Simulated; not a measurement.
# S4Li2Na2, a composed functional: a self-consistent calculation at fixed positions

Program: an electronic-structure code (development build), plane waves with its own PAW datasets. The cell is a known structure type with other elements put in, then strained and with its atoms displaced. It was generated, and needn't be a real material.

## Input

Lengths are in Å, energies in eV and positions fractional. Keys for the starting density, mixing and convergence are left out.

```yaml
crystal:
  lattice:
    - [1.681962, 3.083975, 0.065859]
    - [-1.751519, 3.124133, 0.036187]
    - [0.114911, 0.228166, 13.654001]
  atoms:
    - { symbol: S, position: [0.378719, 0.337852, 0.104964] }
    - { symbol: S, position: [0.608951, 0.73208, 0.620452] }
    - { symbol: S, position: [0.391309, 0.28972, 0.358648] }
    - { symbol: S, position: [0.667211, 0.640773, 0.875724] }
    - { symbol: Li, position: [0.954003, 0.095434, 0.005182] }
    - { symbol: Li, position: [0.970885, 0.000393, 0.480989] }
    - { symbol: Na, position: [0.925517, 0.083575, 0.258788] }
    - { symbol: Na, position: [0.009183, 0.014997, 0.759121] }
kpoints:
  mp_grid: { grid: [6, 6, 2], shift: [0.0, 0.0, 0.5] }
magnetization:
  spin_polarized: false
scf:
  occupations: { method: fermi_dirac }
  lower_state_search: "off"
hamiltonian:
  pseudopotentials: { kind: paw }
  xc: { exchange: r2scan, correlation: pbe }
basis:
  ecutwfc: 500
```

## Result

- Free energy: -7013.4097 eV per cell, -876.6762 eV per atom (its zero depends on the PAW datasets)
- Energy extrapolated to zero smearing: -7013.2690 eV per cell
- Valence electrons: 48
- k-points at the start of the run: 36
- Spin: not polarised

Electrons near each atom are the smooth valence density's integral over a sphere (radii in Å: S 1.32, Li 1.40, Na 1.40). The spheres may overlap, only waves up to 11 Å⁻¹ are summed, and the values aren't ionic charges.

| Atom | Electrons |
|---|---|
| S 1 | 5.12 |
| S 2 | 5.05 |
| S 3 | 5.28 |
| S 4 | 5.13 |
| Li 5 | 3.01 |
| Li 6 | 2.60 |
| Na 7 | 8.80 |
| Na 8 | 8.54 |

Long-wave Fourier components of the smooth valence density, as its integral over the cell times exp(-iG·r), in electrons:

| h k l | d, Å | Re | Im |
|---|---|---|---|
| 0 0 1 | 13.647 | 0.87 | -0.43 |
| 0 0 2 | 6.823 | -10.8 | 2.41 |
| 0 0 3 | 4.549 | 2.01 | -0.61 |
| 0 0 4 | 3.412 | 5.31 | -5.62 |
| 1 1 0 | 3.102 | 12.8 | -1.31 |
| 1 1 1 | 3.047 | 8.18 | -1.37 |
| 0 1 0 | 3.034 | 11.8 | -5.30 |
| 1 1 -1 | 3.003 | -6.72 | 0.17 |
| 1 0 0 | 2.974 | 8.89 | 3.97 |
| 0 1 1 | 2.962 | -11.1 | -0.93 |
| 0 1 -1 | 2.961 | 7.36 | -2.09 |
| 1 0 1 | 2.925 | -1.12 | 0.94 |
| 1 0 -1 | 2.887 | 1.77 | -0.78 |
| 1 1 2 | 2.860 | -9.10 | 2.81 |

This state isn't known to be the ground state.
